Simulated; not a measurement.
# TbSb, PBE: a self-consistent calculation at fixed positions

Program: an electronic-structure code (development build), plane waves with its own PAW datasets. The cell is a known structure type with other elements put in, then strained and with its atoms displaced. It was generated, and needn't be a real material.

## Input

Lengths are in Å, energies in eV and positions fractional. Keys for the starting density, mixing and convergence are left out.

```yaml
crystal:
  lattice:
    - [-0.027164, 3.245942, 2.964856]
    - [3.046391, -0.028881, 2.966572]
    - [2.99968, 3.200948, 0.01783]
  atoms:
    - { symbol: Tb, position: [0.017737, 0.016105, 0.961878] }
    - { symbol: Sb, position: [0.425018, 0.523384, 0.49348] }
kpoints:
  mp_grid: { grid: [5, 5, 5], shift: [0.0, 0.0, 0.5] }
magnetization:
  spin_polarized: false
scf:
  occupations: { method: fermi_dirac }
  lower_state_search: "off"
hamiltonian:
  pseudopotentials: { kind: paw }
  xc: pbe
basis:
  ecutwfc: 420
```

## Result

- Free energy: -16424.7708 eV per cell, -8212.3854 eV per atom (its zero depends on the PAW datasets)
- Energy extrapolated to zero smearing: -16424.3589 eV per cell
- Valence electrons: 34
- k-points at the start of the run: 63
- Spin: not polarised

Electrons near each atom are the smooth valence density's integral over a sphere (radii in Å: Tb 1.40, Sb 1.40). The spheres may overlap, only waves up to 11 Å⁻¹ are summed, and the values aren't ionic charges.

| Atom | Electrons |
|---|---|
| Tb 1 | 16.92 |
| Sb 2 | 13.34 |

Long-wave Fourier components of the smooth valence density, as its integral over the cell times exp(-iG·r), in electrons:

| h k l | d, Å | Re | Im |
|---|---|---|---|
| 0 1 0 | 3.574 | 2.93 | 0.17 |
| 1 0 0 | 3.570 | 3.92 | -6.12 |
| 1 1 1 | 3.533 | 3.55 | -3.29 |
| 0 0 1 | 3.505 | 2.51 | 2.68 |
| 1 0 1 | 3.237 | 20.5 | 6.23 |
| 0 1 1 | 3.036 | 20.5 | 0.65 |
| 1 1 0 | 2.957 | 19.5 | 0.40 |
| 1 -1 0 | 2.241 | 14.3 | 3.75 |
| 2 1 1 | 2.189 | 13.0 | 4.06 |
| 1 1 2 | 2.189 | 14.3 | 4.83 |
| 0 1 -1 | 2.177 | 14.4 | -4.06 |
| 1 2 1 | 2.125 | 14.4 | 0.73 |
| 1 0 -1 | 2.111 | 13.4 | -0.27 |
| 2 0 1 | 1.938 | 4.36 | -4.56 |

This state isn't known to be the ground state.
